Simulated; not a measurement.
# PbCs2F12, PBE: a self-consistent calculation at fixed positions

Program: an electronic-structure code (development build), plane waves with its own PAW datasets. The cell is a crystal's, with a point defect. It was generated, and needn't be a real material.

## Input

Lengths are in Å, energies in eV and positions fractional. Keys for the starting density, mixing and convergence are left out.

```yaml
crystal:
  lattice:
    - [5.428228, -0.006581, 0.019123]
    - [-0.006581, 5.418433, -0.017453]
    - [0.036694, -0.03349, 10.422132]
  atoms:
    - { symbol: Pb, position: [0.998581, 0.00644, 0.750548] }
    - { symbol: Cs, position: [0.489874, 0.487284, 0.000168] }
    - { symbol: Cs, position: [0.497946, 0.513538, 0.504677] }
    - { symbol: F, position: [0.290525, 0.697892, 0.2519] }
    - { symbol: F, position: [0.703559, 0.705004, 0.749972] }
    - { symbol: F, position: [0.703436, 0.295681, 0.244701] }
    - { symbol: F, position: [0.300271, 0.289081, 0.751529] }
    - { symbol: F, position: [0.276015, 0.126285, 0.108676] }
    - { symbol: F, position: [0.12664, 0.719162, 0.890626] }
    - { symbol: F, position: [0.720251, 0.86541, 0.105497] }
    - { symbol: F, position: [0.889495, 0.275131, 0.885007] }
    - { symbol: F, position: [0.720571, 0.122759, 0.608483] }
    - { symbol: F, position: [0.884871, 0.720858, 0.387441] }
    - { symbol: F, position: [0.271802, 0.873552, 0.608805] }
    - { symbol: F, position: [0.127321, 0.289555, 0.39567] }
kpoints:
  mp_grid: { grid: [4, 4, 2], shift: [0.0, 0.0, 0.0] }
magnetization:
  spin_polarized: false
scf:
  occupations: { method: fermi_dirac }
hamiltonian:
  pseudopotentials: { kind: paw }
  xc: pbe
total_charge: -2
basis:
  ecutwfc: 420
```

## Result

- Free energy: -32931.4671 eV per cell, -2195.4311 eV per atom (its zero depends on the PAW datasets)
- Energy extrapolated to zero smearing: -32931.0805 eV per cell
- Valence electrons: 118
- k-points at the start of the run: 20
- Spin: not polarised

Electrons near each atom are the smooth valence density's integral over a sphere (radii in Å: Pb 1.40, Cs 1.40, F 0.96). The spheres may overlap, only waves up to 11 Å⁻¹ are summed, and the values aren't ionic charges.

| Atom | Electrons |
|---|---|
| Pb 1 | 11.88 |
| Cs 2 | 6.73 |
| Cs 3 | 6.74 |
| F 4 | 6.42 |
| F 5 | 6.62 |
| F 6 | 6.42 |
| F 7 | 6.63 |
| F 8 | 6.46 |
| F 9 | 6.63 |
| F 10 | 6.45 |
| F 11 | 6.66 |
| F 12 | 6.63 |
| F 13 | 6.44 |
| F 14 | 6.64 |
| F 15 | 6.45 |

Long-wave Fourier components of the smooth valence density, as its integral over the cell times exp(-iG·r), in electrons:

| h k l | d, Å | Re | Im |
|---|---|---|---|
| 0 0 1 | 10.422 | 0.14 | 13.5 |
| 1 0 0 | 5.428 | 5.85 | -1.33 |
| 0 1 0 | 5.418 | 4.39 | -0.15 |
| 0 0 2 | 5.211 | -14.5 | -0.33 |
| 1 0 1 | 4.828 | -0.23 | 9.99 |
| 0 1 -1 | 4.820 | -0.74 | -11.9 |
| 1 0 -1 | 4.800 | 0.01 | -10.0 |
| 0 1 1 | 4.795 | 0.98 | 10.3 |
| 1 -1 0 | 3.839 | 14.0 | 0.83 |
| 1 1 0 | 3.830 | 13.2 | 0.81 |
| 1 0 2 | 3.772 | -7.21 | 20.6 |
| 0 1 -2 | 3.768 | -7.84 | 21.2 |
| 1 0 -2 | 3.746 | -9.43 | -22.5 |
| 0 1 2 | 3.744 | -8.17 | -20.0 |

This state isn't known to be the ground state.
